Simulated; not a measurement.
# Mg2Ge2Ba, PBE: a self-consistent calculation at fixed positions

Program: an electronic-structure code (development build), plane waves with its own PAW datasets. The cell is strained, with displaced atoms. It was generated, and needn't be a real material.

## Input

Lengths are in Å, energies in eV and positions fractional. Keys for the starting density, mixing and convergence are left out.

```yaml
crystal:
  lattice:
    - [0.070109, 4.648424, -0.007325]
    - [4.622755, 0.070109, -0.003178]
    - [2.350287, 2.368153, -5.750008]
  atoms:
    - { symbol: Mg, position: [0.740179, 0.253186, 0.498008] }
    - { symbol: Mg, position: [0.250988, 0.702553, 0.535159] }
    - { symbol: Ge, position: [0.379921, 0.40337, 0.257706] }
    - { symbol: Ge, position: [0.623596, 0.591093, 0.778912] }
    - { symbol: Ba, position: [0.974173, 0.033167, 0.992532] }
kpoints:
  mp_grid: { grid: [4, 4, 3], shift: [0.5, 0.0, 0.5] }
magnetization:
  spin_polarized: false
scf:
  occupations: { method: fermi_dirac }
  lower_state_search: "off"
hamiltonian:
  pseudopotentials: { kind: paw }
  xc: pbe
basis:
  ecutwfc: 420
```

## Result

- Free energy: -18389.1520 eV per cell, -3677.8304 eV per atom (its zero depends on the PAW datasets)
- Energy extrapolated to zero smearing: -18389.1226 eV per cell
- Valence electrons: 58
- k-points at the start of the run: 24
- Spin: not polarised

Electrons near each atom are the smooth valence density's integral over a sphere (radii in Å: Mg 1.40, Ge 1.40, Ba 1.40). The spheres may overlap, only waves up to 11 Å⁻¹ are summed, and the values aren't ionic charges.

| Atom | Electrons |
|---|---|
| Mg 1 | 9.01 |
| Mg 2 | 9.05 |
| Ge 3 | 12.93 |
| Ge 4 | 12.94 |
| Ba 5 | 7.41 |

Long-wave Fourier components of the smooth valence density, as the integral over the cell of the density times exp(-iG·r), in electrons:

| h k l | d, Å | Re | Im |
|---|---|---|---|
| 0 0 1 | 5.745 | -8.66 | 1.96 |
| 1 0 1 | 4.312 | -8.95 | 3.15 |
| 1 0 0 | 4.303 | -11.6 | 1.08 |
| 0 1 1 | 4.289 | -7.72 | 0.49 |
| 0 1 0 | 4.285 | -16.2 | -1.86 |
| 1 1 1 | 3.327 | 9.39 | -3.13 |
| 1 -1 0 | 3.228 | 9.10 | 2.41 |
| 1 0 2 | 2.960 | 11.3 | -1.38 |
| 1 0 -1 | 2.951 | 14.5 | 1.52 |
| 0 1 2 | 2.951 | 18.6 | -3.54 |
| 0 1 -1 | 2.947 | 16.5 | 1.37 |
| 1 1 2 | 2.883 | 15.4 | -0.06 |
| 1 1 0 | 2.875 | 20.8 | 2.17 |
| 0 0 2 | 2.872 | -2.05 | 1.81 |

This state isn't known to be the ground state.
